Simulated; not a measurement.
# Ni2P2, PBE: a self-consistent calculation at fixed positions

Program: an electronic-structure code (development build), plane waves with its own PAW datasets. The cell is a known structure type with other elements put in, then strained and with its atoms displaced. It was generated, and needn't be a real material.

## Input

Lengths are in Å, energies in eV and positions fractional. Keys for the starting density, mixing and convergence are left out.

```yaml
crystal:
  lattice:
    - [4.004001, -0.010703, -0.005778]
    - [-0.010703, 3.976883, -0.01131]
    - [-0.005427, -0.010623, 3.741507]
  atoms:
    - { symbol: Ni, position: [0.977304, 0.977434, 0.005106] }
    - { symbol: P, position: [0.014807, 0.473398, 0.476124] }
    - { symbol: P, position: [0.501975, 0.984616, 0.477394] }
    - { symbol: Ni, position: [0.477568, 0.524878, 0.965272] }
kpoints:
  mp_grid: { grid: [5, 5, 5], shift: [0.5, 0.0, 0.5] }
magnetization:
  spin_polarized: false
scf:
  occupations: { method: fermi_dirac }
  lower_state_search: "off"
hamiltonian:
  pseudopotentials: { kind: paw }
  xc: pbe
basis:
  ecutwfc: 420
```

## Result

- Free energy: -13189.8566 eV per cell, -3297.4642 eV per atom (its zero depends on the PAW datasets)
- Energy extrapolated to zero smearing: -13189.7956 eV per cell
- Valence electrons: 46
- k-points at the start of the run: 63
- Spin: not polarised

Electrons near each atom are the smooth valence density's integral over a sphere (radii in Å: Ni 1.38, P 1.39). The spheres may overlap, only waves up to 11 Å⁻¹ are summed, and the values aren't ionic charges.

| Atom | Electrons |
|---|---|
| Ni 1 | 17.34 |
| P 2 | 4.23 |
| P 3 | 4.27 |
| Ni 4 | 17.35 |

Long-wave Fourier components of the smooth valence density, as its integral over the cell times exp(-iG·r), in electrons:

| h k l | d, Å | Re | Im |
|---|---|---|---|
| 1 0 0 | 4.004 | -0.01 | -0.19 |
| 0 1 0 | 3.977 | 0.06 | 4.34 |
| 0 0 1 | 3.741 | 24.4 | 2.01 |
| 1 -1 0 | 2.829 | 22.9 | 4.46 |
| 1 1 0 | 2.814 | 22.9 | 3.27 |
| 1 0 -1 | 2.738 | -0.14 | 3.40 |
| 0 1 -1 | 2.733 | 0.71 | 7.13 |
| 1 0 1 | 2.730 | 0.75 | -3.06 |
| 0 1 1 | 2.717 | -0.08 | 0.71 |
| 1 -1 1 | 2.259 | 22.8 | 5.28 |
| 1 1 -1 | 2.256 | 23.4 | 0.85 |
| 1 -1 -1 | 2.255 | 24.1 | 0.92 |
| 1 1 1 | 2.242 | 23.5 | 5.43 |
| 2 0 0 | 2.002 | 20.8 | 5.84 |

This state isn't known to be the ground state.
